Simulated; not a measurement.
# SmReO6Ba2, LDA +U: a self-consistent calculation at fixed positions

Program: an electronic-structure code (development build), plane waves with its own PAW datasets. The cell is a known structure type with other elements put in, then strained and with its atoms displaced. It was generated, and needn't be a real material.

## Input

Lengths are in Å, energies in eV and positions fractional. Keys for the starting density, mixing and convergence are left out.

```yaml
crystal:
  lattice:
    - [-0.057034, 4.478104, 4.258623]
    - [4.252789, 0.032855, 4.168735]
    - [4.276463, 4.411889, 0.009181]
  atoms:
    - { symbol: Sm, position: [0.502395, 0.483111, 0.5056], spin: 5.0 }
    - { symbol: Re, position: [0.992379, 0.997627, 0.010415], spin: -2.0 }
    - { symbol: O, position: [0.761138, 0.250476, 0.23158] }
    - { symbol: O, position: [0.259697, 0.739199, 0.249566] }
    - { symbol: O, position: [0.251461, 0.755146, 0.753346] }
    - { symbol: O, position: [0.734077, 0.249421, 0.764808] }
    - { symbol: O, position: [0.251668, 0.26021, 0.737654] }
    - { symbol: O, position: [0.74812, 0.745149, 0.256052] }
    - { symbol: Ba, position: [0.269437, 0.244568, 0.24991] }
    - { symbol: Ba, position: [0.744322, 0.742672, 0.761025] }
kpoints:
  mp_grid: { grid: [4, 4, 4], shift: [0.0, 0.5, 0.0] }
magnetization:
  spin_polarized: true
  magnetic_field: -36.86
scf:
  occupations: { method: fermi_dirac }
hamiltonian:
  pseudopotentials: { kind: paw }
  xc: lda
  hubbard:
    projectors: all-electron-ortho-atomic
    sites:
      - { species: Re, l: d, u_eff: 2.85 }
      - { species: Sm, l: f, u_eff: 6.01 }
basis:
  ecutwfc: 420
```

## Result

- Free energy: -33550.7357 eV per cell, -3355.0736 eV per atom (its zero depends on the PAW datasets)
- Energy extrapolated to zero smearing: -33550.7027 eV per cell
- Valence electrons: 87
- k-points at the start of the run: 32
- Spin: collinear
- Total spin moment of the cell: about -3.0 μB

Electrons near each atom are the smooth valence density's integral over a sphere (radii in Å: Sm 1.40, Re 1.40, O 0.95, Ba 1.40). The spheres may overlap, only waves up to 11 Å⁻¹ are summed, and the values aren't ionic charges. The spin moments are the program's own, from other spheres that don't overlap.

| Atom | Electrons | Spin moment, μB |
|---|---|---|
| Sm 1 | 14.30 | -4.68 |
| Re 2 | 13.34 | 1.06 |
| O 3 | 5.64 | 0.03 |
| O 4 | 5.58 | 0.04 |
| O 5 | 5.58 | 0.00 |
| O 6 | 5.59 | 0.03 |
| O 7 | 5.67 | 0.02 |
| O 8 | 5.62 | 0.03 |
| Ba 9 | 7.32 | 0.00 |
| Ba 10 | 7.31 | 0.00 |

Long-wave Fourier components of the smooth valence density, as its integral over the cell times exp(-iG·r), in electrons:

| h k l | d, Å | Re | Im |
|---|---|---|---|
| 1 0 0 | 5.056 | -2.52 | 0.70 |
| 1 1 1 | 4.966 | 0.44 | -0.73 |
| 0 0 1 | 4.955 | 0.28 | -0.29 |
| 0 1 0 | 4.916 | -1.52 | -1.11 |
| 1 0 1 | 4.428 | 21.5 | 0.71 |
| 0 1 1 | 4.293 | 21.5 | -0.18 |
| 1 1 0 | 4.208 | 21.3 | 1.87 |
| 1 -1 0 | 3.093 | 15.2 | -0.91 |
| 2 1 1 | 3.086 | 15.1 | -0.61 |
| 1 1 2 | 3.071 | 15.0 | -0.69 |
| 1 0 -1 | 3.034 | 14.7 | 2.58 |
| 0 1 -1 | 3.016 | 14.5 | 1.41 |
| 1 2 1 | 2.977 | 14.2 | 2.29 |
| 2 0 1 | 2.677 | 1.19 | 0.65 |

This state isn't known to be the ground state. An open f shell has many self-consistent states, and a run often ends in a higher one.
